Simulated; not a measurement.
# Si3PbCu8S16Cd4, a composed functional: a self-consistent calculation at fixed positions

Program: an electronic-structure code (development build), plane waves with its own PAW datasets. The cell is a crystal's, with a point defect. It was generated, and needn't be a real material.

## Input

Lengths are in Å, energies in eV and positions fractional. Keys for the starting density, mixing and convergence are left out.

```yaml
crystal:
  lattice:
    - [7.853784, 0.099699, -0.316384]
    - [0.085006, 6.808857, -0.056839]
    - [-0.520368, -0.109643, 12.835817]
  atoms:
    - { symbol: Si, position: [0.95915, 0.676227, 0.190089] }
    - { symbol: Pb, position: [0.983387, 0.655533, 0.702636] }
    - { symbol: Si, position: [0.51559, 0.35584, 0.422268] }
    - { symbol: Si, position: [0.498606, 0.34841, 0.957022] }
    - { symbol: Cu, position: [0.294862, 0.185333, 0.185889] }
    - { symbol: Cu, position: [0.254925, 0.13007, 0.694502] }
    - { symbol: Cu, position: [0.26723, 0.793767, 0.451699] }
    - { symbol: Cu, position: [0.250864, 0.825111, 0.944919] }
    - { symbol: Cu, position: [0.773288, 0.114553, 0.160284] }
    - { symbol: Cu, position: [0.749473, 0.17339, 0.695025] }
    - { symbol: Cu, position: [0.761676, 0.816896, 0.4465] }
    - { symbol: Cu, position: [0.728429, 0.811092, 0.924354] }
    - { symbol: S, position: [0.98309, 0.696269, 0.006195] }
    - { symbol: S, position: [0.965974, 0.67358, 0.475106] }
    - { symbol: S, position: [0.509341, 0.353106, 0.243834] }
    - { symbol: S, position: [0.483871, 0.295684, 0.733893] }
    - { symbol: S, position: [0.234152, 0.151121, 0.992354] }
    - { symbol: S, position: [0.258762, 0.176163, 0.496938] }
    - { symbol: S, position: [0.245135, 0.818414, 0.241678] }
    - { symbol: S, position: [0.264148, 0.823164, 0.757747] }
    - { symbol: S, position: [0.749115, 0.17848, 0.993776] }
    - { symbol: S, position: [0.750125, 0.183736, 0.496128] }
    - { symbol: S, position: [0.745432, 0.848861, 0.253471] }
    - { symbol: S, position: [0.758166, 0.830412, 0.738608] }
    - { symbol: S, position: [0.990753, 0.358927, 0.263785] }
    - { symbol: S, position: [0.046889, 0.370061, 0.757922] }
    - { symbol: S, position: [0.543113, 0.650823, 0.012102] }
    - { symbol: S, position: [0.496225, 0.726554, 0.51533] }
    - { symbol: Cd, position: [0.008073, 0.30551, 0.425771] }
    - { symbol: Cd, position: [0.998742, 0.35267, 0.936502] }
    - { symbol: Cd, position: [0.483261, 0.676661, 0.162182] }
    - { symbol: Cd, position: [0.497535, 0.634002, 0.665367] }
kpoints:
  mp_grid: { grid: [3, 3, 2], shift: [0.5, 0.5, 0.5] }
magnetization:
  spin_polarized: false
scf:
  occupations: { method: methfessel_paxton, width: 0.019 }
  lower_state_search: "off"
hamiltonian:
  pseudopotentials: { kind: paw }
  xc: { exchange: r2scan, correlation: pbe }
basis:
  ecutwfc: 500
```

## Result

- Free energy: -114448.1572 eV per cell, -3576.5049 eV per atom (its zero depends on the PAW datasets)
- Energy extrapolated to zero smearing: -114448.1572 eV per cell
- Valence electrons: 354
- k-points at the start of the run: 9
- Spin: not polarised

Electrons near each atom are the smooth valence density's integral over a sphere (radii in Å: Si 1.40, Pb 1.40, Cu 1.40, S 1.32, Cd 1.40). The spheres may overlap, only waves up to 11 Å⁻¹ are summed, and the values aren't ionic charges.

| Atom | Electrons |
|---|---|
| Si 1 | 3.11 |
| Pb 2 | 12.46 |
| Si 3 | 2.95 |
| Si 4 | 3.09 |
| Cu 5 | 18.39 |
| Cu 6 | 18.63 |
| Cu 7 | 18.67 |
| Cu 8 | 18.37 |
| Cu 9 | 18.56 |
| Cu 10 | 18.30 |
| Cu 11 | 18.99 |
| Cu 12 | 18.53 |
| S 13 | 5.40 |
| S 14 | 5.77 |
| S 15 | 5.50 |
| S 16 | 5.38 |
| S 17 | 5.37 |
| S 18 | 5.35 |
| S 19 | 5.32 |
| S 20 | 5.44 |
| S 21 | 5.48 |
| S 22 | 5.38 |
| S 23 | 5.49 |
| S 24 | 5.63 |
| S 25 | 5.56 |
| S 26 | 5.75 |
| S 27 | 5.90 |
| S 28 | 5.97 |
| Cd 29 | 19.19 |
| Cd 30 | 18.95 |
| Cd 31 | 19.28 |
| Cd 32 | 19.16 |

Long-wave Fourier components of the smooth valence density, as its integral over the cell times exp(-iG·r), in electrons:

| h k l | d, Å | Re | Im |
|---|---|---|---|
| 0 0 1 | 12.803 | 1.33 | 12.2 |
| 1 0 0 | 7.833 | 2.88 | 1.19 |
| 1 0 -1 | 6.934 | -1.68 | -5.69 |
| 0 1 0 | 6.807 | 19.3 | 16.7 |
| 1 0 1 | 6.455 | -4.84 | 8.62 |
| 0 0 2 | 6.402 | 3.72 | -13.6 |
| 0 1 -1 | 6.049 | 9.61 | 1.27 |
| 0 1 1 | 5.972 | -3.05 | -7.75 |
| 1 1 0 | 5.200 | -8.10 | -38.4 |
| 1 0 -2 | 5.164 | 25.7 | -46.3 |
| 1 -1 0 | 5.077 | -1.64 | 44.2 |
| 1 1 -1 | 4.931 | -3.78 | 2.16 |
| 1 -1 -1 | 4.787 | -18.5 | 9.19 |
| 1 0 2 | 4.772 | 24.7 | 51.8 |

This state isn't known to be the ground state.
